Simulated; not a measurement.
# La4Bi4, a composed functional: a self-consistent calculation at fixed positions

Program: an electronic-structure code (development build), plane waves with its own PAW datasets. The cell is strained, with displaced atoms. It was generated, and needn't be a real material.

## Input

Lengths are in Å, energies in eV and positions fractional. Keys for the starting density, mixing and convergence are left out.

```yaml
crystal:
  lattice:
    - [-3.303899, 0.039538, 3.242693]
    - [3.295419, -6.538169, 3.155138]
    - [3.574089, 6.895914, 3.591958]
  atoms:
    - { symbol: La, position: [0.035412, 0.982755, 0.971062] }
    - { symbol: La, position: [0.961795, 0.494022, 0.513109] }
    - { symbol: La, position: [0.492934, 0.011494, 0.497022] }
    - { symbol: La, position: [0.537888, 0.49499, 0.991958] }
    - { symbol: Bi, position: [0.004635, 0.219537, 0.742701] }
    - { symbol: Bi, position: [0.017933, 0.719041, 0.243317] }
    - { symbol: Bi, position: [0.516067, 0.213944, 0.248074] }
    - { symbol: Bi, position: [0.55583, 0.735364, 0.74014] }
kpoints:
  mp_grid: { grid: [4, 3, 3], shift: [0.0, 0.5, 0.0] }
magnetization:
  spin_polarized: false
scf:
  occupations: { method: fermi_dirac, width: 0.0293 }
  lower_state_search: "off"
hamiltonian:
  pseudopotentials: { kind: paw }
  xc: { exchange: slater, correlation: lda }
basis:
  ecutwfc: 420
```

## Result

- Free energy: -72655.4295 eV per cell, -9081.9287 eV per atom (its zero depends on the PAW datasets)
- Energy extrapolated to zero smearing: -72655.4293 eV per cell
- Valence electrons: 104
- k-points at the start of the run: 19
- Spin: not polarised

Electrons near each atom are the smooth valence density's integral over a sphere (radii in Å: La 1.40, Bi 1.40). The spheres may overlap, only waves up to 11 Å⁻¹ are summed, and the values aren't ionic charges.

| Atom | Electrons |
|---|---|
| La 1 | 8.16 |
| La 2 | 8.17 |
| La 3 | 8.18 |
| La 4 | 8.13 |
| Bi 5 | 13.09 |
| Bi 6 | 13.00 |
| Bi 7 | 13.02 |
| Bi 8 | 13.10 |

Long-wave Fourier components of the smooth valence density, as its integral over the cell times exp(-iG·r), in electrons:

| h k l | d, Å | Re | Im |
|---|---|---|---|
| 0 0 1 | 8.101 | -0.88 | 2.66 |
| 0 1 0 | 7.545 | 1.68 | -0.02 |
| 0 1 -1 | 6.702 | -0.07 | 0.65 |
| 0 1 1 | 4.803 | -0.45 | 2.44 |
| 1 0 0 | 4.628 | 0.51 | 4.88 |
| 0 1 -2 | 4.173 | -2.45 | -3.28 |
| 0 0 2 | 4.051 | -18.1 | -1.40 |
| 1 0 -1 | 4.028 | 3.91 | -3.30 |
| 1 0 1 | 4.009 | -2.76 | 0.73 |
| 1 -1 0 | 3.990 | -0.14 | -5.59 |
| 0 2 -1 | 3.940 | 3.33 | 1.28 |
| 1 1 0 | 3.901 | -3.03 | -2.95 |
| 1 -1 1 | 3.841 | -16.1 | 10.6 |
| 1 1 -1 | 3.777 | -17.5 | -0.88 |

This state isn't known to be the ground state.
